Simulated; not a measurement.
# Ge2Zn6, PBE with spin-orbit coupling: a self-consistent calculation at fixed positions

Program: an electronic-structure code (development build), plane waves with its own PAW datasets. The cell is a known structure type with other elements put in, at an estimated volume. It was generated, and needn't be a real material.

## Input

Lengths are in Å, energies in eV and positions fractional. Keys for the starting density, mixing and convergence are left out.

```yaml
crystal:
  lattice:
    - [4.886053, 0.0, 0.0]
    - [0.0, 4.886053, 0.0]
    - [0.0, 0.0, 4.886053]
  atoms:
    - { symbol: Ge, position: [0.0, 0.0, 0.0] }
    - { symbol: Ge, position: [0.5, 0.5, 0.5] }
    - { symbol: Zn, position: [0.25, 0.0, 0.5] }
    - { symbol: Zn, position: [0.5, 0.75, 0.0] }
    - { symbol: Zn, position: [0.75, 0.0, 0.5] }
    - { symbol: Zn, position: [0.5, 0.25, 0.0] }
    - { symbol: Zn, position: [0.0, 0.5, 0.75] }
    - { symbol: Zn, position: [0.0, 0.5, 0.25] }
kpoints:
  mp_grid: { grid: [4, 4, 4], shift: [0.5, 0.5, 0.5] }
magnetization:
  noncollinear: true
  spin_orbit: true
scf:
  occupations: { method: fermi_dirac }
hamiltonian:
  pseudopotentials: { kind: paw_fr }
  xc: pbe
basis:
  ecutwfc: 420
```

## Result

- Free energy: -28503.1826 eV per cell, -3562.8978 eV per atom (its zero depends on the PAW datasets)
- Energy extrapolated to zero smearing: -28503.1463 eV per cell
- Valence electrons: 100
- k-points at the start of the run: 4
- Spin: spinor wavefunctions, with every site's spin moment under 0.01 μB

Electrons near each atom are the smooth valence density's integral over a sphere (radii in Å: Ge 1.40, Zn 1.40). The spheres may overlap, only waves up to 11 Å⁻¹ are summed, and the values aren't ionic charges.

| Atom | Electrons |
|---|---|
| Ge 1 | 13.08 |
| Ge 2 | 13.08 |
| Zn 3 | 11.41 |
| Zn 4 | 11.41 |
| Zn 5 | 11.41 |
| Zn 6 | 11.41 |
| Zn 7 | 11.41 |
| Zn 8 | 11.41 |

Long-wave Fourier components of the smooth valence density, as its integral over the cell times exp(-iG·r), in electrons:

| h k l | d, Å | Re | Im |
|---|---|---|---|
| 0 1 1 | 3.455 | 2.71 | 0.00 |
| 0 1 -1 | 3.455 | 2.71 | 0.00 |
| 1 0 1 | 3.455 | 2.71 | 0.00 |
| 1 0 -1 | 3.455 | 2.71 | 0.00 |
| 1 1 0 | 3.455 | 2.71 | 0.00 |
| 1 -1 0 | 3.455 | 2.71 | 0.00 |
| 0 0 2 | 2.443 | 31.9 | 0.00 |
| 0 2 0 | 2.443 | 31.9 | 0.00 |
| 2 0 0 | 2.443 | 31.9 | 0.00 |
| 0 1 2 | 2.185 | 27.2 | 0.00 |
| 0 1 -2 | 2.185 | 27.2 | 0.00 |
| 0 2 1 | 2.185 | -27.2 | 0.00 |
| 0 2 -1 | 2.185 | -27.2 | 0.00 |
| 1 0 2 | 2.185 | -27.2 | 0.00 |

This state isn't known to be the ground state.
